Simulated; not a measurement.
# Er2As4Cu2, PBE +U: a self-consistent calculation at fixed positions

Program: an electronic-structure code (development build), plane waves with its own PAW datasets. The cell is strained, with displaced atoms. It was generated, and needn't be a real material.

## Input

Lengths are in Å, energies in eV and positions fractional. Keys for the starting density, mixing and convergence are left out.

```yaml
crystal:
  lattice:
    - [3.780628, -0.074734, 0.076876]
    - [-0.074734, 3.899636, -0.008375]
    - [0.194964, -0.021241, 9.71429]
  atoms:
    - { symbol: Er, position: [0.235955, 0.272258, 0.234374] }
    - { symbol: Er, position: [0.728633, 0.735682, 0.764085] }
    - { symbol: As, position: [0.772975, 0.21353, 0.988154] }
    - { symbol: As, position: [0.265614, 0.685508, 0.99043] }
    - { symbol: As, position: [0.805254, 0.864643, 0.333767] }
    - { symbol: As, position: [0.281082, 0.313554, 0.657938] }
    - { symbol: Cu, position: [0.773087, 0.216695, 0.513954] }
    - { symbol: Cu, position: [0.330529, 0.755344, 0.511445] }
kpoints:
  mp_grid: { grid: [5, 5, 2], shift: [0.5, 0.5, 0.0] }
magnetization:
  spin_polarized: true
scf:
  occupations: { method: fermi_dirac, width: 0.0171 }
hamiltonian:
  pseudopotentials: { kind: paw }
  xc: pbe
  hubbard:
    projectors: all-electron-ortho-atomic
    sites: [{ species: Cu, l: d, u_eff: 6.11 }]
basis:
  ecutwfc: 420
```

## Result

- Free energy: -56851.8384 eV per cell, -7106.4798 eV per atom (its zero depends on the PAW datasets)
- Energy extrapolated to zero smearing: -56851.8364 eV per cell
- Valence electrons: 142
- k-points at the start of the run: 26
- Spin: collinear
- Total spin moment of the cell: about 0.0 μB

Electrons near each atom are the smooth valence density's integral over a sphere (radii in Å: Er 1.40, As 1.40, Cu 1.40). The spheres may overlap, only waves up to 11 Å⁻¹ are summed, and the values aren't ionic charges. The spin moments are the program's own, from other spheres that don't overlap.

| Atom | Electrons | Spin moment, μB |
|---|---|---|
| Er 1 | 20.10 | -2.64 |
| Er 2 | 20.12 | 2.67 |
| As 3 | 14.13 | 0.01 |
| As 4 | 14.15 | 0.00 |
| As 5 | 14.47 | -0.01 |
| As 6 | 14.53 | 0.01 |
| Cu 7 | 19.00 | 0.00 |
| Cu 8 | 18.88 | 0.00 |

Long-wave Fourier components of the smooth valence density, as the integral over the cell of the density times exp(-iG·r), in electrons:

| h k l | d, Å | Re | Im |
|---|---|---|---|
| 0 0 1 | 9.708 | -19.3 | 4.49 |
| 0 0 2 | 4.854 | 11.3 | -2.95 |
| 0 1 0 | 3.897 | 1.27 | -2.16 |
| 1 0 0 | 3.776 | -3.98 | 1.25 |
| 0 1 -1 | 3.621 | 8.10 | 9.46 |
| 0 1 1 | 3.613 | -22.8 | -8.80 |
| 1 0 1 | 3.568 | -8.83 | -10.3 |
| 1 0 -1 | 3.472 | 18.7 | 7.61 |
| 0 0 3 | 3.236 | 3.82 | 12.9 |
| 0 1 -2 | 3.044 | 24.0 | -9.21 |
| 1 0 2 | 3.041 | -27.2 | 5.81 |
| 0 1 2 | 3.034 | -17.3 | 8.67 |
| 1 0 -2 | 2.924 | 17.1 | -4.08 |
| 1 -1 0 | 2.766 | 2.29 | 28.6 |

This state isn't known to be the ground state. An open f shell has many self-consistent states, and a run often ends in a higher one.
